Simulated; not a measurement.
# Zn2, PBE0: a self-consistent calculation at fixed positions

Program: an electronic-structure code (development build), plane waves with its own PAW datasets. The cell is a known structure type with other elements put in, at an estimated volume. It was generated, and needn't be a real material.

## Input

Lengths are in Å, energies in eV and positions fractional. Keys for the starting density, mixing and convergence are left out.

```yaml
crystal:
  lattice:
    - [1.481869, 2.566671, 0.0]
    - [-1.481869, 2.566671, 0.0]
    - [0.0, 0.0, 4.653137]
  atoms:
    - { symbol: Zn, position: [0.33333, 0.33334, 0.25] }
    - { symbol: Zn, position: [0.66666, 0.66667, 0.75] }
kpoints:
  mp_grid: { grid: [4, 4, 2], shift: [0, 0, 0] }
magnetization:
  spin_polarized: false
scf:
  occupations: { method: fermi_dirac }
hamiltonian:
  pseudopotentials: { kind: paw }
  xc: pbe0
basis:
  ecutwfc: 420
```

## Result

The hybrid ran on the mesh above. Its free energy and density were then corrected to a 7×7×4 mesh, by adding the change that a PBE run showed between the two meshes.

- Free energy: -6637.8799 eV per cell, -3318.9399 eV per atom (its zero depends on the PAW datasets)
- Valence electrons: 24
- k-points at the start of the run: 8
- Spin: not polarised

Electrons near each atom are the smooth valence density's integral over a sphere (radii in Å: Zn 1.40). The spheres may overlap, only waves up to 11 Å⁻¹ are summed, and the values aren't ionic charges.

| Atom | Electrons |
|---|---|
| Zn 1 | 11.00 |
| Zn 2 | 11.00 |

Long-wave Fourier components of the smooth valence density, as its integral over the cell times exp(-iG·r), in electrons:

| h k l | d, Å | Re | Im |
|---|---|---|---|
| 0 1 0 | 2.567 | -7.68 | 0.00 |
| 1 0 0 | 2.567 | -7.68 | 0.00 |
| 1 1 0 | 2.567 | -7.68 | 0.00 |
| 0 0 2 | 2.327 | -14.3 | 0.00 |
| 0 1 1 | 2.247 | -12.1 | 0.00 |
| 0 1 -1 | 2.247 | 12.1 | 0.00 |
| 1 0 1 | 2.247 | -12.1 | 0.00 |
| 1 0 -1 | 2.247 | 12.1 | 0.00 |
| 1 1 1 | 2.247 | 12.1 | 0.00 |
| 1 1 -1 | 2.247 | -12.1 | 0.00 |
| 0 1 2 | 1.724 | 5.66 | 0.00 |
| 0 1 -2 | 1.724 | 5.66 | 0.00 |
| 1 0 2 | 1.724 | 5.66 | 0.00 |
| 1 0 -2 | 1.724 | 5.66 | 0.00 |

This state isn't known to be the ground state.
